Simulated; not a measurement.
# Mo6Si2, a composed functional: a self-consistent calculation at fixed positions

Program: an electronic-structure code (development build), plane waves with its own PAW datasets. The cell is strained, with displaced atoms. It was generated, and needn't be a real material.

## Input

Lengths are in Å, energies in eV and positions fractional. Keys for the starting density, mixing and convergence are left out.

```yaml
crystal:
  lattice:
    - [4.906837, 0.005754, 0.005399]
    - [0.005754, 4.905368, -0.022148]
    - [0.005399, -0.022148, 4.917869]
  atoms:
    - { symbol: Mo, position: [0.232547, 0.048391, 0.509831] }
    - { symbol: Mo, position: [0.530237, 0.759035, 0.997941] }
    - { symbol: Mo, position: [0.736061, 0.97594, 0.417179] }
    - { symbol: Mo, position: [0.482273, 0.248373, 0.974282] }
    - { symbol: Mo, position: [0.021163, 0.534805, 0.747565] }
    - { symbol: Mo, position: [0.927585, 0.452547, 0.217632] }
    - { symbol: Si, position: [0.02514, 0.013182, 0.059485] }
    - { symbol: Si, position: [0.455352, 0.535071, 0.464244] }
kpoints:
  mp_grid: { grid: [4, 4, 4], shift: [0.0, 0.0, 0.5] }
magnetization:
  spin_polarized: false
scf:
  occupations: { method: fermi_dirac }
  lower_state_search: "off"
hamiltonian:
  pseudopotentials: { kind: paw }
  xc: { exchange: { rpbe: 0.65, pbe: 0.35 }, correlation: pbesol }
basis:
  ecutwfc: 420
```

## Result

- Free energy: -31088.6849 eV per cell, -3886.0856 eV per atom (its zero depends on the PAW datasets)
- Energy extrapolated to zero smearing: -31088.5942 eV per cell
- Valence electrons: 92
- k-points at the start of the run: 32
- Spin: not polarised

Electrons near each atom are the smooth valence density's integral over a sphere (radii in Å: Mo 1.40, Si 1.40). The spheres may overlap, only waves up to 11 Å⁻¹ are summed, and the values aren't ionic charges.

| Atom | Electrons |
|---|---|
| Mo 1 | 13.03 |
| Mo 2 | 13.13 |
| Mo 3 | 13.23 |
| Mo 4 | 13.06 |
| Mo 5 | 12.93 |
| Mo 6 | 13.23 |
| Si 7 | 4.19 |
| Si 8 | 3.77 |

Long-wave Fourier components of the smooth valence density, as its integral over the cell times exp(-iG·r), in electrons:

| h k l | d, Å | Re | Im |
|---|---|---|---|
| 0 0 1 | 4.918 | 3.31 | -4.21 |
| 1 0 0 | 4.907 | -0.60 | 3.20 |
| 0 1 0 | 4.905 | 0.94 | -2.18 |
| 0 1 -1 | 3.489 | -11.9 | 5.08 |
| 1 0 1 | 3.477 | -3.37 | 2.54 |
| 1 1 0 | 3.473 | -18.9 | -3.22 |
| 1 0 -1 | 3.470 | -23.4 | 3.22 |
| 1 -1 0 | 3.465 | -8.45 | -0.76 |
| 0 1 1 | 3.457 | -16.5 | -3.92 |
| 1 1 -1 | 2.843 | 3.83 | 1.34 |
| 1 -1 1 | 2.843 | 1.80 | -1.01 |
| 1 1 1 | 2.830 | -5.43 | -1.88 |
| 1 -1 -1 | 2.822 | -7.65 | 0.35 |
| 0 0 2 | 2.459 | 10.1 | 3.80 |

This state isn't known to be the ground state.
